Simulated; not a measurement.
# Sr2F4, r2SCAN: a self-consistent calculation at fixed positions

Program: an electronic-structure code (development build), plane waves with its own PAW datasets. The cell is strained, with displaced atoms. It was generated, and needn't be a real material.

## Input

Lengths are in Å, energies in eV and positions fractional. Keys for the starting density, mixing and convergence are left out.

```yaml
crystal:
  lattice:
    - [-2.876504, -0.053498, 2.846551]
    - [2.91942, -0.097746, 2.889467]
    - [-0.044248, 5.671246, -0.151244]
  atoms:
    - { symbol: Sr, position: [0.991228, 0.004832, 0.01549] }
    - { symbol: Sr, position: [0.49519, 0.473256, 0.48339] }
    - { symbol: F, position: [0.023303, 0.5209, 0.24668] }
    - { symbol: F, position: [0.525197, 0.012156, 0.780145] }
    - { symbol: F, position: [0.032567, 0.501953, 0.733244] }
    - { symbol: F, position: [0.471798, 0.963301, 0.272387] }
kpoints:
  mp_grid: { grid: [5, 5, 3], shift: [0.0, 0.0, 0.5] }
magnetization:
  spin_polarized: false
scf:
  occupations: { method: methfessel_paxton, width: 0.0418 }
  lower_state_search: "off"
hamiltonian:
  pseudopotentials: { kind: paw }
  xc: r2scan
basis:
  ecutwfc: 500
```

## Result

- Free energy: -10362.6242 eV per cell, -1727.1040 eV per atom (its zero depends on the PAW datasets)
- Energy extrapolated to zero smearing: -10362.6242 eV per cell
- Valence electrons: 48
- k-points at the start of the run: 38
- Spin: not polarised

Electrons near each atom are the smooth valence density's integral over a sphere (radii in Å: Sr 1.40, F 0.96). The spheres may overlap, only waves up to 11 Å⁻¹ are summed, and the values aren't ionic charges.

| Atom | Electrons |
|---|---|
| Sr 1 | 8.10 |
| Sr 2 | 8.11 |
| F 3 | 6.78 |
| F 4 | 6.76 |
| F 5 | 6.75 |
| F 6 | 6.78 |

Long-wave Fourier components of the smooth valence density, as the integral over the cell of the density times exp(-iG·r), in electrons:

| h k l | d, Å | Re | Im |
|---|---|---|---|
| 0 0 1 | 5.665 | -0.24 | -1.55 |
| 0 1 0 | 4.104 | -0.05 | 0.63 |
| 1 0 0 | 4.045 | -0.03 | -2.17 |
| 0 1 -1 | 3.402 | 9.07 | 0.37 |
| 1 0 -1 | 3.335 | 11.3 | 0.89 |
| 1 0 1 | 3.251 | 7.89 | 0.81 |
| 0 1 1 | 3.249 | 13.3 | 0.52 |
| 1 -1 0 | 2.897 | -12.9 | 1.63 |
| 1 1 0 | 2.865 | -12.1 | 2.76 |
| 0 0 2 | 2.832 | -12.3 | 2.21 |
| 1 1 -1 | 2.613 | 3.02 | 0.81 |
| 1 -1 1 | 2.595 | -0.86 | 0.23 |
| 1 -1 -1 | 2.564 | 1.25 | 1.42 |
| 1 1 1 | 2.504 | -2.51 | -1.21 |

This state isn't known to be the ground state.
